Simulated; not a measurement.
# DyMg, PBE: a self-consistent calculation at fixed positions

Program: an electronic-structure code (development build), plane waves with its own PAW datasets. The cell is a known structure type with other elements put in, at an estimated volume. It was generated, and needn't be a real material.

## Input

Lengths are in Å, energies in eV and positions fractional. Keys for the starting density, mixing and convergence are left out.

```yaml
crystal:
  lattice:
    - [0.0, 2.850458, 2.850458]
    - [2.850458, 0.0, 2.850458]
    - [2.850458, 2.850458, 0.0]
  atoms:
    - { symbol: Dy, position: [0.0, 0.0, 0.0] }
    - { symbol: Mg, position: [0.5, 0.5, 0.5] }
kpoints:
  mp_grid: { grid: [6, 6, 6], shift: [0.0, 0.0, 0.0] }
magnetization:
  spin_polarized: false
scf:
  occupations: { method: fermi_dirac }
  lower_state_search: "off"
hamiltonian:
  pseudopotentials: { kind: paw }
  xc: pbe
basis:
  ecutwfc: 420
```

## Result

- Free energy: -12524.1358 eV per cell, -6262.0679 eV per atom (its zero depends on the PAW datasets)
- Energy extrapolated to zero smearing: -12523.7467 eV per cell
- Valence electrons: 30
- k-points at the start of the run: 16
- Spin: not polarised

Electrons near each atom are the smooth valence density's integral over a sphere (radii in Å: Dy 1.40, Mg 1.40). The spheres may overlap, only waves up to 11 Å⁻¹ are summed, and the values aren't ionic charges.

| Atom | Electrons |
|---|---|
| Dy 1 | 17.98 |
| Mg 2 | 9.18 |

Long-wave Fourier components of the smooth valence density, as the integral over the cell of the density times exp(-iG·r), in electrons:

| h k l | d, Å | Re | Im |
|---|---|---|---|
| 0 0 1 | 3.291 | 6.08 | 0.00 |
| 0 1 0 | 3.291 | 6.08 | 0.00 |
| 1 0 0 | 3.291 | 6.08 | 0.00 |
| 1 1 1 | 3.291 | 6.08 | 0.00 |
| 0 1 1 | 2.850 | 19.0 | 0.00 |
| 1 0 1 | 2.850 | 19.0 | 0.00 |
| 1 1 0 | 2.850 | 19.0 | 0.00 |
| 0 1 -1 | 2.016 | 14.6 | 0.00 |
| 1 0 -1 | 2.016 | 14.6 | 0.00 |
| 1 1 2 | 2.016 | 14.6 | 0.00 |
| 1 -1 0 | 2.016 | 14.6 | 0.00 |
| 1 2 1 | 2.016 | 14.6 | 0.00 |
| 2 1 1 | 2.016 | 14.6 | 0.00 |
| 0 1 2 | 1.719 | 1.87 | 0.00 |

This state isn't known to be the ground state. Spin polarisation was switched off, and a magnetic state may lie much lower.
